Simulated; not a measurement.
# Li3Bi2La, PBE: a self-consistent calculation at fixed positions

Program: an electronic-structure code (development build), plane waves with its own PAW datasets. The cell is a crystal's, with a point defect. It was generated, and needn't be a real material.

## Input

Lengths are in Å, energies in eV and positions fractional. Keys for the starting density, mixing and convergence are left out.

```yaml
crystal:
  lattice:
    - [4.643664, -0.009732, -0.02414]
    - [-2.33026, 4.046419, 0.034852]
    - [-0.038734, 0.042211, 7.506466]
  atoms:
    - { symbol: Li, position: [0.332365, 0.648486, 0.628578] }
    - { symbol: Li, position: [0.674509, 0.327269, 0.360543] }
    - { symbol: Li, position: [0.020769, 0.017013, 0.494588] }
    - { symbol: Bi, position: [0.986518, 0.983857, 0.001205] }
    - { symbol: Bi, position: [0.324082, 0.642506, 0.254556] }
    - { symbol: La, position: [0.619864, 0.327089, 0.724283] }
kpoints:
  mp_grid: { grid: [5, 5, 3], shift: [0.0, 0.0, 0.0] }
magnetization:
  spin_polarized: false
scf:
  occupations: { method: fermi_dirac }
  lower_state_search: "off"
hamiltonian:
  pseudopotentials: { kind: paw }
  xc: pbe
basis:
  ecutwfc: 420
```

## Result

- Free energy: -31656.7342 eV per cell, -5276.1224 eV per atom (its zero depends on the PAW datasets)
- Energy extrapolated to zero smearing: -31656.6765 eV per cell
- Valence electrons: 50
- k-points at the start of the run: 38
- Spin: not polarised

Electrons near each atom are the smooth valence density's integral over a sphere (radii in Å: Li 1.40, Bi 1.40, La 1.40). The spheres may overlap, only waves up to 11 Å⁻¹ are summed, and the values aren't ionic charges.

| Atom | Electrons |
|---|---|
| Li 1 | 2.92 |
| Li 2 | 2.83 |
| Li 3 | 2.73 |
| Bi 4 | 12.85 |
| Bi 5 | 12.87 |
| La 6 | 8.31 |

Long-wave Fourier components of the smooth valence density, as its integral over the cell times exp(-iG·r), in electrons:

| h k l | d, Å | Re | Im |
|---|---|---|---|
| 0 0 1 | 7.506 | 5.19 | -4.64 |
| 0 1 0 | 4.041 | 0.89 | 3.40 |
| 1 -1 0 | 4.034 | 4.48 | 3.60 |
| 1 0 0 | 4.019 | 1.40 | -4.51 |
| 0 0 2 | 3.753 | -3.43 | -1.09 |
| 0 1 1 | 3.575 | 18.5 | 4.96 |
| 1 -1 -1 | 3.575 | -1.82 | -2.55 |
| 1 0 -1 | 3.548 | 18.3 | 0.38 |
| 0 1 -1 | 3.542 | 0.05 | -1.53 |
| 1 0 1 | 3.538 | 0.14 | 1.21 |
| 1 -1 1 | 3.532 | 19.5 | 2.94 |
| 1 -1 -2 | 2.768 | 11.3 | -3.14 |
| 0 1 2 | 2.765 | 16.7 | -1.44 |
| 1 0 -2 | 2.748 | 16.4 | 3.59 |

This state isn't known to be the ground state.
